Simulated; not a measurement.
# Cs2InAgCl6, BLYP: a self-consistent calculation at fixed positions

Program: an electronic-structure code (development build), plane waves with its own PAW datasets. The cell matches entry 1546186 of the Crystallography Open Database, at 0.979 times its volume per atom.

## Input

Lengths are in Å, energies in eV and positions fractional. Keys for the starting density, mixing and convergence are left out.

```yaml
crystal:
  lattice:
    - [0.0, 5.197596, 5.197596]
    - [5.197596, 0.0, 5.197596]
    - [5.197596, 5.197596, 0.0]
  atoms:
    - { symbol: Cs, position: [0.25, 0.25, 0.25] }
    - { symbol: Cs, position: [0.75, 0.75, 0.75] }
    - { symbol: In, position: [0.0, 0.0, 0.0] }
    - { symbol: Ag, position: [0.5, 0.5, 0.5] }
    - { symbol: Cl, position: [0.76021, 0.23979, 0.23979] }
    - { symbol: Cl, position: [0.23979, 0.76021, 0.23979] }
    - { symbol: Cl, position: [0.23979, 0.76021, 0.76021] }
    - { symbol: Cl, position: [0.76021, 0.23979, 0.76021] }
    - { symbol: Cl, position: [0.23979, 0.23979, 0.76021] }
    - { symbol: Cl, position: [0.76021, 0.76021, 0.23979] }
kpoints:
  mp_grid: { grid: [3, 3, 3], shift: [0.0, 0.0, 0.0] }
magnetization:
  spin_polarized: false
scf:
  occupations: { method: fermi_dirac, width: 0.0187 }
  lower_state_search: "off"
hamiltonian:
  pseudopotentials: { kind: paw }
  xc: blyp
basis:
  ecutwfc: 420
```

## Result

- Free energy: -31119.5271 eV per cell, -3111.9527 eV per atom (its zero depends on the PAW datasets)
- Energy extrapolated to zero smearing: -31119.5271 eV per cell
- Valence electrons: 92
- k-points at the start of the run: 4
- Spin: not polarised

Electrons near each atom are the smooth valence density's integral over a sphere (radii in Å: Cs 1.40, In 1.40, Ag 1.40, Cl 1.28). The spheres may overlap, only waves up to 11 Å⁻¹ are summed, and the values aren't ionic charges.

| Atom | Electrons |
|---|---|
| Cs 1 | 6.68 |
| Cs 2 | 6.68 |
| In 3 | 11.47 |
| Ag 4 | 17.88 |
| Cl 5 | 6.25 |
| Cl 6 | 6.25 |
| Cl 7 | 6.25 |
| Cl 8 | 6.25 |
| Cl 9 | 6.25 |
| Cl 10 | 6.25 |

Long-wave Fourier components of the smooth valence density, as its integral over the cell times exp(-iG·r), in electrons:

| h k l | d, Å | Re | Im |
|---|---|---|---|
| 0 0 1 | 6.002 | -3.71 | 0.00 |
| 0 1 0 | 6.002 | -3.71 | 0.00 |
| 1 0 0 | 6.002 | -3.71 | 0.00 |
| 1 1 1 | 6.002 | -3.71 | 0.00 |
| 0 1 1 | 5.198 | 26.0 | 0.00 |
| 1 0 1 | 5.198 | 26.0 | 0.00 |
| 1 1 0 | 5.198 | 26.0 | 0.00 |
| 0 1 -1 | 3.675 | 22.4 | 0.00 |
| 1 0 -1 | 3.675 | 22.4 | 0.00 |
| 1 1 2 | 3.675 | 22.4 | 0.00 |
| 1 -1 0 | 3.675 | 22.4 | 0.00 |
| 1 2 1 | 3.675 | 22.4 | 0.00 |
| 2 1 1 | 3.675 | 22.4 | 0.00 |
| 0 1 2 | 3.134 | -5.78 | 0.00 |

This state isn't known to be the ground state.
